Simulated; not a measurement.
# Tm4Hg4, PBE +U: a self-consistent calculation at fixed positions

Program: an electronic-structure code (development build), plane waves with its own PAW datasets. The cell is disordered. It was generated, and needn't be a real material.

## Input

Lengths are in Å, energies in eV and positions fractional. Keys for the starting density, mixing and convergence are left out.

```yaml
crystal:
  lattice:
    - [6.418079, -0.003619, 0.42854]
    - [-0.900084, 5.927891, -0.62945]
    - [-0.13619, -0.11803, 5.58279]
  atoms:
    - { symbol: Tm, position: [0.026497, 0.139926, 0.927559], spin: 2.0 }
    - { symbol: Tm, position: [0.143561, 0.399904, 0.456764], spin: 2.0 }
    - { symbol: Tm, position: [0.488864, 0.616271, 0.871033], spin: 2.0 }
    - { symbol: Tm, position: [0.269183, 0.906732, 0.32164], spin: 2.0 }
    - { symbol: Hg, position: [0.881402, 0.739488, 0.60112], spin: 0.0 }
    - { symbol: Hg, position: [0.557445, 0.143491, 0.966958], spin: 0.0 }
    - { symbol: Hg, position: [0.60198, 0.470769, 0.330643], spin: 0.0 }
    - { symbol: Hg, position: [0.728859, 0.9424, 0.284466], spin: 0.0 }
kpoints:
  mp_grid: { grid: [3, 3, 3], shift: [0.0, 0.5, 0.0] }
magnetization:
  spin_polarized: true
scf:
  occupations: { method: fermi_dirac, width: 0.0693 }
  lower_state_search: full
hamiltonian:
  pseudopotentials: { kind: paw }
  xc: pbe
  hubbard:
    projectors: all-electron-ortho-atomic
    sites: [{ species: Tm, l: f, u_eff: 5.77 }]
basis:
  ecutwfc: 420
```

## Result

- Free energy: -106896.4927 eV per cell, -13362.0616 eV per atom (its zero depends on the PAW datasets)
- Energy extrapolated to zero smearing: -106896.4565 eV per cell
- Valence electrons: 172
- k-points at the start of the run: 14
- Spin: collinear
- Total spin moment of the cell: about 2.1 μB

Electrons near each atom are the smooth valence density's integral over a sphere (radii in Å: Tm 1.40, Hg 1.40). The spheres may overlap, only waves up to 11 Å⁻¹ are summed, and the values aren't ionic charges. The spin moments are the program's own, from other spheres that don't overlap.

| Atom | Electrons | Spin moment, μB |
|---|---|---|
| Tm 1 | 21.03 | 1.02 |
| Tm 2 | 21.07 | 1.02 |
| Tm 3 | 21.01 | 1.02 |
| Tm 4 | 21.04 | -1.02 |
| Hg 5 | 18.87 | 0.00 |
| Hg 6 | 18.80 | 0.00 |
| Hg 7 | 18.81 | 0.00 |
| Hg 8 | 18.83 | 0.00 |

Long-wave Fourier components of the smooth valence density, as the integral over the cell of the density times exp(-iG·r), in electrons:

| h k l | d, Å | Re | Im |
|---|---|---|---|
| 1 0 0 | 6.351 | -10.1 | 5.05 |
| 0 1 0 | 5.914 | 7.20 | 3.94 |
| 0 0 1 | 5.543 | -5.23 | -18.1 |
| 1 -1 0 | 4.701 | 25.7 | 13.7 |
| 0 1 -1 | 4.302 | 23.8 | -8.47 |
| 1 0 1 | 4.226 | -25.8 | 17.7 |
| 1 0 -1 | 4.128 | -20.7 | -2.75 |
| 1 1 0 | 4.032 | 4.97 | -6.55 |
| 0 1 1 | 3.828 | 22.2 | -34.9 |
| 1 -1 1 | 3.797 | -7.72 | 28.2 |
| 1 -1 -1 | 3.405 | 9.89 | -4.31 |
| 1 1 -1 | 3.365 | 28.5 | -12.3 |
| 2 0 0 | 3.176 | 14.1 | -26.6 |
| 1 1 1 | 3.165 | 27.2 | -12.3 |

This state isn't known to be the ground state. An open f shell has many self-consistent states, and a run often ends in a higher one.
